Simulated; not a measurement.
# Zn4Os4, PBE0: a self-consistent calculation at fixed positions

Program: an electronic-structure code (development build), plane waves with its own PAW datasets. The cell is a known structure type with other elements put in, at an estimated volume. It was generated, and needn't be a real material.

## Input

Lengths are in Å, energies in eV and positions fractional. Keys for the starting density, mixing and convergence are left out.

```yaml
crystal:
  lattice:
    - [5.486974, 0.0, 0.0]
    - [0.0, 3.169967, 0.0]
    - [0.0, 0.0, 6.192837]
  atoms:
    - { symbol: Zn, position: [0.19, 0.25, 0.57] }
    - { symbol: Zn, position: [0.31, 0.75, 0.07] }
    - { symbol: Zn, position: [0.69, 0.25, 0.93] }
    - { symbol: Zn, position: [0.81, 0.75, 0.43] }
    - { symbol: Os, position: [0.005, 0.25, 0.2] }
    - { symbol: Os, position: [0.495, 0.75, 0.7] }
    - { symbol: Os, position: [0.505, 0.25, 0.3] }
    - { symbol: Os, position: [0.995, 0.75, 0.8] }
kpoints:
  mp_grid: { grid: [2, 4, 2], shift: [0, 0, 0] }
magnetization:
  spin_polarized: false
scf:
  occupations: { method: fermi_dirac }
hamiltonian:
  pseudopotentials: { kind: paw }
  xc: pbe0
basis:
  ecutwfc: 420
```

## Result

The hybrid ran on the mesh above. Its free energy and density were then corrected to a 4×6×3 mesh, by adding the change that a PBE run showed between the two meshes.

- Free energy: -58799.7351 eV per cell, -7349.9669 eV per atom (its zero depends on the PAW datasets)
- Valence electrons: 112
- k-points at the start of the run: 12
- Spin: not polarised

Electrons near each atom are the smooth valence density's integral over a sphere (radii in Å: Zn 1.40, Os 1.40). The spheres may overlap, only waves up to 11 Å⁻¹ are summed, and the values aren't ionic charges.

| Atom | Electrons |
|---|---|
| Zn 1 | 12.37 |
| Zn 2 | 12.37 |
| Zn 3 | 12.37 |
| Zn 4 | 12.37 |
| Os 5 | 15.04 |
| Os 6 | 15.04 |
| Os 7 | 15.04 |
| Os 8 | 15.04 |

Long-wave Fourier components of the smooth valence density, as its integral over the cell times exp(-iG·r), in electrons:

| h k l | d, Å | Re | Im |
|---|---|---|---|
| 1 0 1 | 4.107 | 1.43 | 0.00 |
| 1 0 -1 | 4.107 | 1.43 | 0.00 |
| 0 0 2 | 3.096 | -8.47 | 0.00 |
| 0 1 1 | 2.822 | -18.3 | 0.00 |
| 0 1 -1 | 2.822 | 18.3 | 0.00 |
| 2 0 0 | 2.744 | 9.00 | 0.00 |
| 1 0 2 | 2.697 | -23.3 | 0.00 |
| 1 0 -2 | 2.697 | 23.3 | 0.00 |
| 1 1 1 | 2.509 | 25.1 | 0.00 |
| 1 1 -1 | 2.509 | 25.1 | 0.00 |
| 1 -1 1 | 2.509 | -25.1 | 0.00 |
| 1 -1 -1 | 2.509 | -25.1 | 0.00 |
| 2 0 1 | 2.508 | 7.13 | 0.00 |
| 2 0 -1 | 2.508 | -7.13 | 0.00 |

This state isn't known to be the ground state.
